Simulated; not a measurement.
# NiTiGe, PBE: a self-consistent calculation at fixed positions

Program: an electronic-structure code (development build), plane waves with its own PAW datasets. The cell is a known structure type with other elements put in, at an estimated volume. It was generated, and needn't be a real material.

## Input

Lengths are in Å, energies in eV and positions fractional. Keys for the starting density, mixing and convergence are left out.

```yaml
crystal:
  lattice:
    - [0.0, 2.81463512, 2.81463512]
    - [2.81463512, 0.0, 2.81463512]
    - [2.81463512, 2.81463512, 0.0]
  atoms:
    - { symbol: Ni, position: [0.0, 0.0, 0.0], spin: 2, spin_axis: [1.0, 0.0, 0.0] }
    - { symbol: Ti, position: [0.25, 0.25, 0.25], spin: 1, spin_axis: [1.0, 0.0, 0.0] }
    - { symbol: Ge, position: [0.5, 0.5, 0.5] }
kpoints:
  mp_grid: { grid: [6, 6, 6], shift: [0.0, 0.0, 0.0] }
magnetization:
  noncollinear: true
  spin_orbit: false
  spin_spiral: { q: [0.0, 0.0, 0.0] }
scf:
  occupations: { method: methfessel_paxton, width: 0.0187 }
hamiltonian:
  pseudopotentials: { kind: paw }
  xc: pbe
basis:
  ecutwfc: 420
```

## Result

- Free energy: -12634.1732 eV per cell, -4211.3911 eV per atom (its zero depends on the PAW datasets)
- Energy extrapolated to zero smearing: -12634.1731 eV per cell
- Valence electrons: 44
- k-points at the start of the run: 16
- Spin: spinor wavefunctions

Electrons near each atom are the smooth valence density's integral over a sphere (radii in Å: Ni 1.38, Ti 1.40, Ge 1.40). The spheres may overlap, only waves up to 11 Å⁻¹ are summed, and the values aren't ionic charges. The spin moments are the program's own, under a smooth weight round each atom that overlaps its neighbours', so an atom can show some of a neighbour's spin and they needn't add up to the total. Each is in the spiral's frame at its atom.

| Atom | Electrons | Spin moment (x, y, z), μB |
|---|---|---|
| Ni 1 | 17.76 | 0.01, 0.00, 0.00 |
| Ti 2 | 11.51 | 0.02, 0.00, 0.00 |
| Ge 3 | 13.27 | 0.00, 0.00, 0.00 |

Long-wave Fourier components of the smooth valence density, as the integral over the cell of the density times exp(-iG·r), in electrons:

| h k l | d, Å | Re | Im |
|---|---|---|---|
| 1 1 1 | 3.250 | 3.99 | 7.74 |
| 0 1 0 | 3.250 | 3.99 | -7.74 |
| 1 0 0 | 3.250 | 3.99 | -7.74 |
| 0 0 1 | 3.250 | 3.99 | -7.74 |
| 0 1 1 | 2.815 | 15.5 | 0.00 |
| 1 0 1 | 2.815 | 15.5 | 0.00 |
| 1 1 0 | 2.815 | 15.5 | 0.00 |
| 1 2 1 | 1.990 | 22.5 | 0.00 |
| 2 1 1 | 1.990 | 22.5 | 0.00 |
| 1 1 2 | 1.990 | 22.5 | 0.00 |
| 1 -1 0 | 1.990 | 22.5 | 0.00 |
| 0 1 -1 | 1.990 | 22.5 | 0.00 |
| 1 0 -1 | 1.990 | 22.5 | 0.00 |
| 0 2 1 | 1.697 | 2.66 | 3.75 |

This state isn't known to be the ground state.
